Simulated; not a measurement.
# Sn4Cu4Gd3, PBE: a self-consistent calculation at fixed positions

Program: an electronic-structure code (development build), plane waves with its own PAW datasets. The cell is strained, with displaced atoms. It was generated, and needn't be a real material.

## Input

Lengths are in Å, energies in eV and positions fractional. Keys for the starting density, mixing and convergence are left out.

```yaml
crystal:
  lattice:
    - [-0.048205, -0.012349, 4.536755]
    - [0.062441, -7.135828, 0.019173]
    - [7.02406, 3.50785, -2.357356]
  atoms:
    - { symbol: Sn, position: [0.49501, 0.807272, 0.999725] }
    - { symbol: Sn, position: [0.490351, 0.192036, 0.993148] }
    - { symbol: Cu, position: [0.337499, 0.148061, 0.657974] }
    - { symbol: Cu, position: [0.674906, 0.856251, 0.352271] }
    - { symbol: Cu, position: [0.325034, 0.521369, 0.667951] }
    - { symbol: Cu, position: [0.703997, 0.506473, 0.348005] }
    - { symbol: Gd, position: [0.998402, 0.490627, 0.003132] }
    - { symbol: Gd, position: [0.13273, 0.11639, 0.25853] }
    - { symbol: Gd, position: [0.868565, 0.862465, 0.745781] }
    - { symbol: Sn, position: [0.201634, 0.708628, 0.420334] }
    - { symbol: Sn, position: [0.790768, 0.298781, 0.568934] }
kpoints:
  mp_grid: { grid: [4, 3, 3], shift: [0.5, 0.0, 0.0] }
magnetization:
  spin_polarized: false
scf:
  occupations: { method: fermi_dirac }
  lower_state_search: "off"
hamiltonian:
  pseudopotentials: { kind: paw }
  xc: pbe
basis:
  ecutwfc: 420
```

## Result

- Free energy: -78577.8643 eV per cell, -7143.4422 eV per atom (its zero depends on the PAW datasets)
- Energy extrapolated to zero smearing: -78576.5525 eV per cell
- Valence electrons: 186
- k-points at the start of the run: 18
- Spin: not polarised

Electrons near each atom are the smooth valence density's integral over a sphere (radii in Å: Sn 1.40, Cu 1.40, Gd 1.40). The spheres may overlap, only waves up to 11 Å⁻¹ are summed, and the values aren't ionic charges.

| Atom | Electrons |
|---|---|
| Sn 1 | 12.53 |
| Sn 2 | 12.52 |
| Cu 3 | 18.56 |
| Cu 4 | 18.59 |
| Cu 5 | 18.60 |
| Cu 6 | 18.63 |
| Gd 7 | 15.87 |
| Gd 8 | 15.88 |
| Gd 9 | 15.91 |
| Sn 10 | 12.47 |
| Sn 11 | 12.41 |

Long-wave Fourier components of the smooth valence density, as the integral over the cell of the density times exp(-iG·r), in electrons:

| h k l | d, Å | Re | Im |
|---|---|---|---|
| 0 0 1 | 7.029 | -22.5 | 1.15 |
| 0 1 0 | 6.410 | -5.75 | 3.52 |
| 0 1 -1 | 6.316 | -5.56 | -0.85 |
| 1 0 -1 | 4.345 | -18.3 | 0.94 |
| 1 0 0 | 4.289 | -12.0 | 0.99 |
| 0 1 1 | 3.950 | 14.9 | -3.83 |
| 0 1 -2 | 3.884 | 16.1 | -3.37 |
| 1 1 -1 | 3.838 | 17.9 | -1.27 |
| 1 -1 0 | 3.818 | 9.31 | -2.74 |
| 0 2 -1 | 3.567 | 0.83 | 6.24 |
| 0 0 2 | 3.514 | -6.13 | 3.76 |
| 1 -1 -1 | 3.396 | -13.1 | 1.10 |
| 1 1 -2 | 3.381 | -17.2 | 0.13 |
| 1 1 0 | 3.356 | -22.0 | -1.84 |

This state isn't known to be the ground state. Spin polarisation was switched off, and a magnetic state may lie much lower.
